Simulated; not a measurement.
# S4Nb2Pb2, a composed functional: a self-consistent calculation at fixed positions

Program: an electronic-structure code (development build), plane waves with its own PAW datasets. The cell is a known structure type with other elements put in, at an estimated volume. It was generated, and needn't be a real material.

## Input

Lengths are in Å, energies in eV and positions fractional. Keys for the starting density, mixing and convergence are left out.

```yaml
crystal:
  lattice:
    - [3.413211, 0.0, 0.0]
    - [-1.706606, 2.955929, 0.0]
    - [0.0, 0.0, 17.836186]
  atoms:
    - { symbol: S, position: [0.0, 0.0, 0.16] }
    - { symbol: S, position: [0.0, 0.0, 0.66] }
    - { symbol: S, position: [0.0, 0.0, 0.34] }
    - { symbol: S, position: [0.0, 0.0, 0.84] }
    - { symbol: Nb, position: [0.3333, 0.6667, 0.25] }
    - { symbol: Nb, position: [0.6666, 0.3333, 0.75] }
    - { symbol: Pb, position: [0.0, 0.0, 0.0] }
    - { symbol: Pb, position: [0.0, 0.0, 0.5] }
kpoints:
  mp_grid: { grid: [4, 4, 1], shift: [0, 0, 0] }
magnetization:
  spin_polarized: false
scf:
  occupations: { method: cold, width: 0.049 }
hamiltonian:
  pseudopotentials: { kind: paw }
  xc: { preset: r2scan0, exx: 0.122 }
basis:
  ecutwfc: 500
```

## Result

The hybrid ran on the mesh above. Its free energy and density were then corrected to a 6×6×1 mesh, by adding the change that an r2SCAN run showed between the two meshes.

- Free energy: -36596.4037 eV per cell, -4574.5505 eV per atom (its zero depends on the PAW datasets)
- Valence electrons: 78
- k-points at the start of the run: 7
- Spin: not polarised

Electrons near each atom are the smooth valence density's integral over a sphere (radii in Å: S 1.32, Nb 1.40, Pb 1.40). The spheres may overlap, only waves up to 11 Å⁻¹ are summed, and the values aren't ionic charges.

| Atom | Electrons |
|---|---|
| S 1 | 5.44 |
| S 2 | 5.44 |
| S 3 | 5.44 |
| S 4 | 5.44 |
| Nb 5 | 11.25 |
| Nb 6 | 11.25 |
| Pb 7 | 11.93 |
| Pb 8 | 11.93 |

Long-wave Fourier components of the smooth valence density, as its integral over the cell times exp(-iG·r), in electrons:

| h k l | d, Å | Re | Im |
|---|---|---|---|
| 0 0 2 | 8.918 | -7.52 | 0.00 |
| 0 0 4 | 4.459 | 28.4 | 0.00 |
| 0 0 6 | 2.973 | 11.9 | 0.00 |
| 0 1 0 | 2.956 | 18.2 | 0.00 |
| 1 0 0 | 2.956 | 18.2 | 0.00 |
| 1 -1 0 | 2.956 | 18.2 | 0.00 |
| 0 1 1 | 2.916 | 11.2 | 0.00 |
| 0 1 -1 | 2.916 | -11.2 | 0.00 |
| 1 0 1 | 2.916 | -11.2 | 0.00 |
| 1 0 -1 | 2.916 | 11.2 | 0.00 |
| 1 -1 1 | 2.916 | 11.2 | 0.00 |
| 1 -1 -1 | 2.916 | -11.2 | 0.00 |
| 0 1 2 | 2.806 | 16.1 | 0.00 |
| 0 1 -2 | 2.806 | 16.1 | 0.00 |

This state isn't known to be the ground state.
